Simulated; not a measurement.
# Tm2B4In6, PBE: a self-consistent calculation at fixed positions

Program: an electronic-structure code (development build), plane waves with its own PAW datasets. The cell is a known structure type with other elements put in, at an estimated volume. It was generated, and needn't be a real material.

## Input

Lengths are in Å, energies in eV and positions fractional. Keys for the starting density, mixing and convergence are left out.

```yaml
crystal:
  lattice:
    - [0.0, 10.08075202, 0.0]
    - [5.82012857, 0.0, 0.0]
    - [0.0, 0.0, 3.52053078]
  atoms:
    - { symbol: Tm, position: [0.0, 0.0, 0.0] }
    - { symbol: Tm, position: [0.5, 0.5, 0.0] }
    - { symbol: B, position: [0.33335, 0.99995, 0.0] }
    - { symbol: B, position: [0.83335, 0.49995, 0.0] }
    - { symbol: B, position: [0.16665, 0.49995, 0.0] }
    - { symbol: B, position: [0.66665, 0.99995, 0.0] }
    - { symbol: In, position: [0.0, 0.5, 0.5] }
    - { symbol: In, position: [0.5, 0.0, 0.5] }
    - { symbol: In, position: [0.25, 0.25, 0.5] }
    - { symbol: In, position: [0.75, 0.75, 0.5] }
    - { symbol: In, position: [0.25, 0.75, 0.5] }
    - { symbol: In, position: [0.75, 0.25, 0.5] }
kpoints:
  mp_grid: { grid: [2, 3, 5], shift: [0.5, 0.0, 0.5] }
magnetization:
  spin_polarized: true
scf:
  occupations: { method: fermi_dirac }
hamiltonian:
  pseudopotentials: { kind: paw }
  xc: pbe
basis:
  ecutwfc: 420
```

## Result

- Free energy: -60026.1422 eV per cell, -5002.1785 eV per atom (its zero depends on the PAW datasets)
- Energy extrapolated to zero smearing: -60025.8634 eV per cell
- Valence electrons: 136
- k-points at the start of the run: 6
- Spin: collinear
- Total spin moment of the cell: about 2.4 μB

Electrons near each atom are the smooth valence density's integral over a sphere (radii in Å: Tm 1.40, B 1.15, In 1.40). The spheres may overlap, only waves up to 11 Å⁻¹ are summed, and the values aren't ionic charges. The spin moments are the program's own, from other spheres that don't overlap.

| Atom | Electrons | Spin moment, μB |
|---|---|---|
| Tm 1 | 20.83 | 1.23 |
| Tm 2 | 20.83 | 1.23 |
| B 3 | 2.65 | 0.00 |
| B 4 | 2.65 | 0.00 |
| B 5 | 2.65 | 0.00 |
| B 6 | 2.65 | 0.00 |
| In 7 | 11.75 | 0.00 |
| In 8 | 11.75 | 0.00 |
| In 9 | 11.74 | 0.00 |
| In 10 | 11.74 | 0.00 |
| In 11 | 11.74 | 0.00 |
| In 12 | 11.74 | 0.00 |

Long-wave Fourier components of the smooth valence density, as its integral over the cell times exp(-iG·r), in electrons:

| h k l | d, Å | Re | Im |
|---|---|---|---|
| 1 1 0 | 5.040 | 13.6 | 0.00 |
| 1 -1 0 | 5.040 | 13.6 | 0.00 |
| 2 0 0 | 5.040 | 13.7 | 0.00 |
| 0 0 1 | 3.521 | -10.3 | 0.00 |
| 0 2 0 | 2.910 | 21.6 | 0.00 |
| 3 1 0 | 2.910 | 21.6 | 0.00 |
| 3 -1 0 | 2.910 | 21.6 | 0.00 |
| 1 1 1 | 2.886 | 42.7 | 0.00 |
| 1 1 -1 | 2.886 | 42.7 | 0.00 |
| 1 -1 1 | 2.886 | 42.7 | 0.00 |
| 1 -1 -1 | 2.886 | 42.7 | 0.00 |
| 2 0 1 | 2.886 | 42.7 | 0.00 |
| 2 0 -1 | 2.886 | 42.7 | 0.00 |
| 2 2 0 | 2.520 | 64.5 | 0.00 |

This state isn't known to be the ground state. An open f shell has many self-consistent states, and a run often ends in a higher one.
